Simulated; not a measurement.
# Ni4ScZr, PBE: a self-consistent calculation at fixed positions

Program: an electronic-structure code (development build), plane waves with its own PAW datasets. The cell is a crystal's, with a point defect. It was generated, and needn't be a real material.

## Input

Lengths are in Å, energies in eV and positions fractional. Keys for the starting density, mixing and convergence are left out.

```yaml
crystal:
  lattice:
    - [-0.021157, 3.476306, 3.470608]
    - [3.485718, 0.031648, 3.417803]
    - [3.401292, 3.339076, 0.116074]
  atoms:
    - { symbol: Ni, position: [0.649853, 0.600698, 0.611979] }
    - { symbol: Ni, position: [0.148987, 0.615373, 0.695748] }
    - { symbol: Ni, position: [0.521423, 0.633393, 0.219994] }
    - { symbol: Ni, position: [0.652247, 0.098245, 0.600488] }
    - { symbol: Sc, position: [0.964619, 0.989568, 0.017928] }
    - { symbol: Zr, position: [0.26022, 0.280173, 0.237376] }
kpoints:
  mp_grid: { grid: [5, 5, 5], shift: [0.0, 0.5, 0.0] }
magnetization:
  spin_polarized: false
scf:
  occupations: { method: fermi_dirac }
  lower_state_search: "off"
hamiltonian:
  pseudopotentials: { kind: paw }
  xc: pbe
basis:
  ecutwfc: 420
```

## Result

- Free energy: -29679.4156 eV per cell, -4946.5693 eV per atom (its zero depends on the PAW datasets)
- Energy extrapolated to zero smearing: -29679.3389 eV per cell
- Valence electrons: 95
- k-points at the start of the run: 63
- Spin: not polarised

Electrons near each atom are the smooth valence density's integral over a sphere (radii in Å: Ni 1.38, Sc 1.40, Zr 1.40). The spheres may overlap, only waves up to 11 Å⁻¹ are summed, and the values aren't ionic charges.

| Atom | Electrons |
|---|---|
| Ni 1 | 18.18 |
| Ni 2 | 18.30 |
| Ni 3 | 18.35 |
| Ni 4 | 18.02 |
| Sc 5 | 9.91 |
| Zr 6 | 10.33 |

Long-wave Fourier components of the smooth valence density, as its integral over the cell times exp(-iG·r), in electrons:

| h k l | d, Å | Re | Im |
|---|---|---|---|
| 1 0 0 | 4.019 | -16.7 | 8.49 |
| 1 1 1 | 3.986 | -15.6 | -6.20 |
| 0 1 0 | 3.934 | -15.1 | 14.5 |
| 0 0 1 | 3.807 | -17.6 | 9.61 |
| 0 1 1 | 3.452 | 2.33 | -1.80 |
| 1 0 1 | 3.388 | 6.17 | -1.83 |
| 1 1 0 | 3.382 | 9.57 | 6.15 |
| 1 -1 0 | 2.457 | 7.07 | 12.2 |
| 2 1 1 | 2.456 | 9.50 | 16.8 |
| 1 2 1 | 2.440 | 8.74 | -13.1 |
| 1 0 -1 | 2.393 | 16.8 | -20.4 |
| 1 1 2 | 2.381 | 5.64 | -1.64 |
| 0 1 -1 | 2.336 | 9.05 | 0.07 |
| 0 2 1 | 2.094 | 11.6 | 27.7 |

This state isn't known to be the ground state.
